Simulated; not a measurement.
# Os2O4, PBE +U with spin-orbit coupling: a self-consistent calculation at fixed positions

Program: an electronic-structure code (development build), plane waves with its own PAW datasets. The cell is a known structure type with other elements put in, at an estimated volume. It was generated, and needn't be a real material.

## Input

Lengths are in Å, energies in eV and positions fractional. Keys for the starting density, mixing and convergence are left out.

```yaml
crystal:
  lattice:
    - [4.56555309, 0.0, 0.0]
    - [0.0, 4.56555309, 0.0]
    - [0.0, 0.0, 3.00117398]
  atoms:
    - { symbol: Os, position: [0.0, 0.0, 0.0] }
    - { symbol: Os, position: [0.5, 0.5, 0.5] }
    - { symbol: O, position: [0.304, 0.304, 0.0] }
    - { symbol: O, position: [0.696, 0.696, 0.0] }
    - { symbol: O, position: [0.804, 0.196, 0.5] }
    - { symbol: O, position: [0.196, 0.804, 0.5] }
kpoints:
  mp_grid: { grid: [4, 4, 6], shift: [0.0, 0.0, 0.5] }
magnetization:
  noncollinear: true
  spin_orbit: true
scf:
  occupations: { method: gaussian, width: 0.0522 }
hamiltonian:
  pseudopotentials: { kind: paw_fr }
  xc: pbe
  hubbard:
    projectors: all-electron-ortho-atomic
    sites: [{ species: Os, l: d, u: 2.73, j: 0.85 }]
    double_counting: amf
basis:
  ecutwfc: 420
```

## Result

- Free energy: -25093.7447 eV per cell, -4182.2908 eV per atom (its zero depends on the PAW datasets)
- Energy extrapolated to zero smearing: -25093.7419 eV per cell
- Valence electrons: 56
- k-points at the start of the run: 18
- Spin: spinor wavefunctions, with every site's spin moment under 0.01 μB

Electrons near each atom are the smooth valence density's integral over a sphere (radii in Å: Os 1.40, O 0.95). The spheres may overlap, only waves up to 11 Å⁻¹ are summed, and the values aren't ionic charges.

| Atom | Electrons |
|---|---|
| Os 1 | 15.63 |
| Os 2 | 15.63 |
| O 3 | 5.85 |
| O 4 | 5.85 |
| O 5 | 5.85 |
| O 6 | 5.85 |

Eigenvalues of the Hubbard occupation matrices (spin and orbital together):

- Os 1 5d: 0.36 0.36 0.39 0.39 0.48 0.48 0.86 0.86 0.95 0.95
- Os 2 5d: 0.36 0.36 0.39 0.39 0.48 0.48 0.86 0.86 0.95 0.95

Long-wave Fourier components of the smooth valence density, as its integral over the cell times exp(-iG·r), in electrons:

| h k l | d, Å | Re | Im |
|---|---|---|---|
| 1 1 0 | 3.228 | 21.2 | 0.00 |
| 1 -1 0 | 3.228 | 21.2 | 0.00 |
| 0 1 1 | 2.508 | 9.48 | 0.00 |
| 0 1 -1 | 2.508 | 9.48 | 0.00 |
| 1 0 1 | 2.508 | 9.48 | 0.00 |
| 1 0 -1 | 2.508 | 9.48 | 0.00 |
| 0 2 0 | 2.283 | 1.93 | 0.00 |
| 2 0 0 | 2.283 | 1.93 | 0.00 |
| 1 1 1 | 2.198 | -12.0 | 0.00 |
| 1 1 -1 | 2.198 | -12.0 | 0.00 |
| 1 -1 1 | 2.198 | 12.0 | 0.00 |
| 1 -1 -1 | 2.198 | 12.0 | 0.00 |
| 1 2 0 | 2.042 | 7.40 | 0.00 |
| 1 -2 0 | 2.042 | -7.40 | 0.00 |

A later search on this cell and these settings reached a lower state, so the state above isn't the ground state.
